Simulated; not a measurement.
# Sr2H2Br2, PBE: a self-consistent calculation at fixed positions

Program: an electronic-structure code (development build), plane waves with its own PAW datasets. The cell is strained, with displaced atoms. It was generated, and needn't be a real material.

## Input

Lengths are in Å, energies in eV and positions fractional. Keys for the starting density, mixing and convergence are left out.

```yaml
crystal:
  lattice:
    - [4.115259, -0.001483, 0.039382]
    - [-0.001483, 4.247019, -0.072757]
    - [0.067489, -0.124682, 7.326702]
  atoms:
    - { symbol: Sr, position: [0.004547, 0.502798, 0.151481] }
    - { symbol: Sr, position: [0.499078, 0.010864, 0.844462] }
    - { symbol: H, position: [0.003198, 0.999769, 0.00021] }
    - { symbol: H, position: [0.503742, 0.500584, 0.993482] }
    - { symbol: Br, position: [0.000246, 0.49955, 0.688405] }
    - { symbol: Br, position: [0.501934, 0.000287, 0.321964] }
kpoints:
  mp_grid: { grid: [5, 4, 3], shift: [0.0, 0.0, 0.0] }
magnetization:
  spin_polarized: false
scf:
  occupations: { method: fermi_dirac }
  lower_state_search: "off"
hamiltonian:
  pseudopotentials: { kind: paw }
  xc: pbe
basis:
  ecutwfc: 420
```

## Result

- Free energy: -12694.5812 eV per cell, -2115.7635 eV per atom (its zero depends on the PAW datasets)
- Energy extrapolated to zero smearing: -12694.5812 eV per cell
- Valence electrons: 36
- k-points at the start of the run: 31
- Spin: not polarised

Electrons near each atom are the smooth valence density's integral over a sphere (radii in Å: Sr 1.40, H 0.66, Br 1.40). The spheres may overlap, only waves up to 11 Å⁻¹ are summed, and the values aren't ionic charges.

| Atom | Electrons |
|---|---|
| Sr 1 | 8.06 |
| Sr 2 | 8.07 |
| H 3 | 0.69 |
| H 4 | 0.69 |
| Br 5 | 6.13 |
| Br 6 | 6.12 |

Long-wave Fourier components of the smooth valence density, as the integral over the cell of the density times exp(-iG·r), in electrons:

| h k l | d, Å | Re | Im |
|---|---|---|---|
| 0 0 1 | 7.322 | 6.70 | 0.32 |
| 0 1 0 | 4.245 | -0.01 | -0.34 |
| 1 0 0 | 4.115 | 0.00 | -0.17 |
| 0 1 -1 | 3.728 | -0.79 | -2.23 |
| 0 0 2 | 3.661 | -7.33 | 0.32 |
| 0 1 1 | 3.619 | 0.05 | 1.94 |
| 1 0 1 | 3.616 | 0.29 | -2.32 |
| 1 0 -1 | 3.559 | 0.40 | 2.07 |
| 1 -1 0 | 2.955 | -13.0 | -0.27 |
| 1 1 0 | 2.954 | -13.0 | 0.49 |
| 0 1 -2 | 2.821 | -0.30 | -11.7 |
| 1 -1 1 | 2.776 | -0.95 | -0.29 |
| 1 0 2 | 2.761 | -0.15 | -11.5 |
| 1 1 -1 | 2.749 | -1.23 | 0.30 |

This state isn't known to be the ground state.
